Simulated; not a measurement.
# Se4In2Ag2, HSE06: a self-consistent calculation at fixed positions

Program: an electronic-structure code (development build), plane waves with its own PAW datasets. The cell is a known structure type with other elements put in, at an estimated volume. It was generated, and needn't be a real material.

## Input

Lengths are in Å, energies in eV and positions fractional. Keys for the starting density, mixing and convergence are left out.

```yaml
crystal:
  lattice:
    - [0.0, 6.148503, 0.0]
    - [6.148503, 0.0, 0.0]
    - [3.074251, 3.074251, -6.027567]
  atoms:
    - { symbol: Se, position: [0.375, 0.375, 0.75] }
    - { symbol: Se, position: [0.625, 0.125, 0.25] }
    - { symbol: Se, position: [0.875, 0.875, 0.75] }
    - { symbol: Se, position: [0.125, 0.625, 0.25] }
    - { symbol: In, position: [0.5, 0.5, 0.0] }
    - { symbol: In, position: [0.25, 0.75, 0.5] }
    - { symbol: Ag, position: [0.0, 0.0, 0.0] }
    - { symbol: Ag, position: [0.75, 0.25, 0.5] }
kpoints:
  mp_grid: { grid: [2, 2, 2], shift: [0, 0, 0] }
magnetization:
  spin_polarized: false
scf:
  occupations: { method: fermi_dirac }
hamiltonian:
  pseudopotentials: { kind: paw }
  xc: hse06
basis:
  ecutwfc: 420
```

## Result

The hybrid ran on the mesh above. Its free energy and density were then corrected to a 4×4×3 mesh, by adding the change that a PBE run showed between the two meshes.

- Free energy: -48277.3719 eV per cell, -6034.6715 eV per atom (its zero depends on the PAW datasets)
- Valence electrons: 128
- k-points at the start of the run: 4
- Spin: not polarised

Electrons near each atom are the smooth valence density's integral over a sphere (radii in Å: Se 1.40, In 1.40, Ag 1.40). The spheres may overlap, only waves up to 11 Å⁻¹ are summed, and the values aren't ionic charges.

| Atom | Electrons |
|---|---|
| Se 1 | 15.06 |
| Se 2 | 15.06 |
| Se 3 | 15.06 |
| Se 4 | 15.06 |
| In 5 | 11.40 |
| In 6 | 11.40 |
| Ag 7 | 18.10 |
| Ag 8 | 18.10 |

Long-wave Fourier components of the smooth valence density, as its integral over the cell times exp(-iG·r), in electrons:

| h k l | d, Å | Re | Im |
|---|---|---|---|
| 0 1 1 | 5.477 | 6.02 | 6.02 |
| 1 0 1 | 5.477 | 6.02 | -6.02 |
| 0 1 0 | 5.477 | 6.02 | -6.02 |
| 1 0 0 | 5.477 | 6.02 | 6.02 |
| 1 1 2 | 3.526 | 45.0 | -48.0 |
| 1 1 0 | 3.526 | 45.0 | 48.0 |
| 1 -1 1 | 3.526 | 45.0 | 48.0 |
| 1 -1 -1 | 3.526 | 45.0 | -48.0 |
| 0 1 2 | 3.364 | 5.54 | -5.54 |
| 1 0 2 | 3.364 | 5.54 | 5.54 |
| 0 1 -1 | 3.364 | 5.54 | 5.54 |
| 1 0 -1 | 3.364 | 5.54 | -5.54 |
| 0 2 1 | 3.074 | -3.05 | 0.00 |
| 2 0 1 | 3.074 | -3.05 | 0.00 |

This state isn't known to be the ground state.
